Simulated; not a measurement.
# C2PtRb2, PBE: a self-consistent calculation at fixed positions

Program: an electronic-structure code (development build), plane waves with its own PAW datasets. The cell matches entry 1526414 of the Crystallography Open Database, at 1.034 times its volume per atom.

## Input

Lengths are in Å, energies in eV and positions fractional. Keys for the starting density, mixing and convergence are left out.

```yaml
crystal:
  lattice:
    - [5.428049, 0.0, 0.0]
    - [-2.714024, 4.700831, 0.0]
    - [0.0, 0.0, 5.282156]
  atoms:
    - { symbol: C, position: [0.0, 0.0, 0.3794] }
    - { symbol: C, position: [0.0, 0.0, 0.6206] }
    - { symbol: Pt, position: [0.0, 0.0, 0.0] }
    - { symbol: Rb, position: [0.3333, 0.6667, 0.2758] }
    - { symbol: Rb, position: [0.6667, 0.3333, 0.7242] }
kpoints:
  mp_grid: { grid: [4, 4, 4], shift: [0.0, 0.0, 0.0] }
magnetization:
  spin_polarized: false
scf:
  occupations: { method: fermi_dirac }
  lower_state_search: "off"
hamiltonian:
  pseudopotentials: { kind: paw }
  xc: pbe
basis:
  ecutwfc: 420
```

## Result

- Free energy: -19559.9300 eV per cell, -3911.9860 eV per atom (its zero depends on the PAW datasets)
- Energy extrapolated to zero smearing: -19559.9294 eV per cell
- Valence electrons: 44
- k-points at the start of the run: 24
- Spin: not polarised

Electrons near each atom are the smooth valence density's integral over a sphere (radii in Å: C 1.06, Pt 1.40, Rb 1.40). The spheres may overlap, only waves up to 11 Å⁻¹ are summed, and the values aren't ionic charges.

| Atom | Electrons |
|---|---|
| C 1 | 4.28 |
| C 2 | 4.28 |
| Pt 3 | 17.22 |
| Rb 4 | 7.47 |
| Rb 5 | 7.47 |

Long-wave Fourier components of the smooth valence density, as its integral over the cell times exp(-iG·r), in electrons:

| h k l | d, Å | Re | Im |
|---|---|---|---|
| 0 0 1 | 5.282 | 8.17 | 0.00 |
| 0 1 0 | 4.701 | 15.0 | 0.00 |
| 1 0 0 | 4.701 | 15.0 | 0.00 |
| 1 -1 0 | 4.701 | 15.0 | 0.00 |
| 0 1 1 | 3.512 | 17.8 | 0.00 |
| 0 1 -1 | 3.512 | 0.65 | 0.00 |
| 1 0 1 | 3.512 | 0.65 | 0.00 |
| 1 0 -1 | 3.512 | 17.8 | 0.00 |
| 1 -1 1 | 3.512 | 17.8 | 0.00 |
| 1 -1 -1 | 3.512 | 0.66 | 0.00 |
| 1 1 0 | 2.714 | 21.0 | 0.00 |
| 1 -2 0 | 2.714 | 21.0 | 0.00 |
| 2 -1 0 | 2.714 | 21.0 | 0.00 |
| 0 0 2 | 2.641 | 3.31 | 0.00 |

This state isn't known to be the ground state.
